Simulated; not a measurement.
# Si2SrPt2, PBEsol with spin-orbit coupling: a self-consistent calculation at fixed positions

Program: an electronic-structure code (development build), plane waves with its own PAW datasets. The cell is a known structure type with other elements put in, at an estimated volume. It was generated, and needn't be a real material.

## Input

Lengths are in Å, energies in eV and positions fractional. Keys for the starting density, mixing and convergence are left out.

```yaml
crystal:
  lattice:
    - [0.0, 4.405507, 0.0]
    - [4.405507, 0.0, 0.0]
    - [2.202754, 2.202754, -5.047423]
  atoms:
    - { symbol: Si, position: [0.375, 0.375, 0.25] }
    - { symbol: Si, position: [0.625, 0.625, 0.75] }
    - { symbol: Sr, position: [0.0, 0.0, 0.0] }
    - { symbol: Pt, position: [0.75, 0.25, 0.5] }
    - { symbol: Pt, position: [0.25, 0.75, 0.5] }
kpoints:
  mp_grid: { grid: [5, 5, 4], shift: [0.5, 0.5, 0.0] }
magnetization:
  noncollinear: true
  spin_orbit: true
scf:
  occupations: { method: fermi_dirac }
hamiltonian:
  pseudopotentials: { kind: paw_fr }
  xc: pbesol
basis:
  ecutwfc: 420
```

## Result

- Free energy: -29575.4904 eV per cell, -5915.0981 eV per atom (its zero depends on the PAW datasets)
- Energy extrapolated to zero smearing: -29575.4377 eV per cell
- Valence electrons: 54
- k-points at the start of the run: 33
- Spin: spinor wavefunctions, with every site's spin moment under 0.01 μB

Electrons near each atom are the smooth valence density's integral over a sphere (radii in Å: Si 1.40, Sr 1.40, Pt 1.40). The spheres may overlap, only waves up to 11 Å⁻¹ are summed, and the values aren't ionic charges.

| Atom | Electrons |
|---|---|
| Si 1 | 3.46 |
| Si 2 | 3.46 |
| Sr 3 | 8.08 |
| Pt 4 | 17.01 |
| Pt 5 | 17.01 |

Long-wave Fourier components of the smooth valence density, as its integral over the cell times exp(-iG·r), in electrons:

| h k l | d, Å | Re | Im |
|---|---|---|---|
| 0 0 1 | 5.047 | -22.5 | 0.00 |
| 0 1 0 | 4.038 | 3.45 | 0.00 |
| 0 1 1 | 4.038 | 3.45 | 0.00 |
| 1 0 0 | 4.038 | 3.45 | 0.00 |
| 1 0 1 | 4.038 | 3.45 | 0.00 |
| 1 1 1 | 3.115 | -15.3 | 0.00 |
| 1 -1 0 | 3.115 | -15.3 | 0.00 |
| 0 1 2 | 2.674 | 4.90 | 0.00 |
| 0 1 -1 | 2.674 | 4.90 | 0.00 |
| 1 0 2 | 2.674 | 4.90 | 0.00 |
| 1 0 -1 | 2.674 | 4.90 | 0.00 |
| 1 1 0 | 2.651 | 22.9 | 0.00 |
| 1 1 2 | 2.651 | 22.9 | 0.00 |
| 1 -1 1 | 2.651 | 22.9 | 0.00 |

This state isn't known to be the ground state.
